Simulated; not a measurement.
# F6RhCs, r2SCAN with spin-orbit coupling: a self-consistent calculation at fixed positions

Program: an electronic-structure code (development build), plane waves with its own PAW datasets. The cell is a known structure type with other elements put in, then strained and with its atoms displaced. It was generated, and needn't be a real material.

## Input

Lengths are in Å, energies in eV and positions fractional. Keys for the starting density, mixing and convergence are left out.

```yaml
crystal:
  lattice:
    - [3.891366, 2.107087, 2.639387]
    - [-4.038977, 2.274284, 2.713305]
    - [0.070991, -4.483275, 2.761494]
  atoms:
    - { symbol: F, position: [0.200253, 0.919486, 0.281445] }
    - { symbol: F, position: [0.285654, 0.213739, 0.933694] }
    - { symbol: F, position: [0.93164, 0.296314, 0.211485] }
    - { symbol: F, position: [0.816032, 0.099567, 0.699012] }
    - { symbol: F, position: [0.700322, 0.804425, 0.071049] }
    - { symbol: F, position: [0.085805, 0.703326, 0.814042] }
    - { symbol: Rh, position: [0.003488, 0.004669, 0.997999], spin: 1, spin_axis: [0.01348, -0.85136, 0.5244] }
    - { symbol: Cs, position: [0.506859, 0.502054, 0.503123] }
kpoints:
  mp_grid: { grid: [4, 4, 4], shift: [0.0, 0.0, 0.0] }
magnetization:
  noncollinear: true
  spin_orbit: true
scf:
  occupations: { method: gaussian, width: 0.029 }
hamiltonian:
  pseudopotentials: { kind: paw_fr }
  xc: r2scan
basis:
  ecutwfc: 500
```

## Result

- Free energy: -16938.8551 eV per cell, -2117.3569 eV per atom (its zero depends on the PAW datasets)
- Energy extrapolated to zero smearing: -16938.8551 eV per cell
- Valence electrons: 68
- k-points at the start of the run: 64
- Spin: spinor wavefunctions
- Total spin moment of the cell: about (0.0, -1.7, 1.1) μB

Electrons near each atom are the smooth valence density's integral over a sphere (radii in Å: F 0.96, Rh 1.40, Cs 1.40). The spheres may overlap, only waves up to 11 Å⁻¹ are summed, and the values aren't ionic charges. The spin moments are the program's own, under a smooth weight round each atom that overlaps its neighbours', so an atom can show some of a neighbour's spin and they needn't add up to the total.

| Atom | Electrons | Spin moment (x, y, z), μB |
|---|---|---|
| F 1 | 6.69 | 0.00, -0.14, 0.08 |
| F 2 | 6.74 | 0.01, -0.26, 0.16 |
| F 3 | 6.68 | 0.00, -0.11, 0.07 |
| F 4 | 6.67 | 0.00, -0.12, 0.07 |
| F 5 | 6.70 | 0.01, -0.23, 0.14 |
| F 6 | 6.68 | 0.00, -0.13, 0.08 |
| Rh 7 | 17.21 | 0.02, -0.99, 0.62 |
| Cs 8 | 6.68 | 0.00, 0.00, 0.00 |

Long-wave Fourier components of the smooth valence density, as the integral over the cell of the density times exp(-iG·r), in electrons:

| h k l | d, Å | Re | Im |
|---|---|---|---|
| 0 1 0 | 5.285 | 18.8 | -1.20 |
| 0 0 1 | 5.218 | 20.4 | -0.43 |
| 1 0 0 | 5.086 | 20.6 | -1.02 |
| 1 -1 0 | 3.962 | 16.1 | 1.49 |
| 0 1 -1 | 3.950 | 16.1 | 1.50 |
| 1 0 -1 | 3.807 | 16.5 | -2.11 |
| 0 1 1 | 3.514 | 14.9 | 0.09 |
| 1 0 1 | 3.497 | 13.9 | -1.54 |
| 1 1 0 | 3.426 | 15.0 | -1.80 |
| 1 -1 1 | 3.188 | 13.4 | -0.07 |
| 1 -1 -1 | 3.124 | 14.4 | -0.14 |
| 1 1 -1 | 3.056 | 12.3 | -1.01 |
| 1 1 1 | 2.704 | -19.1 | 1.66 |
| 0 2 0 | 2.642 | -1.19 | -0.18 |

This state isn't known to be the ground state.
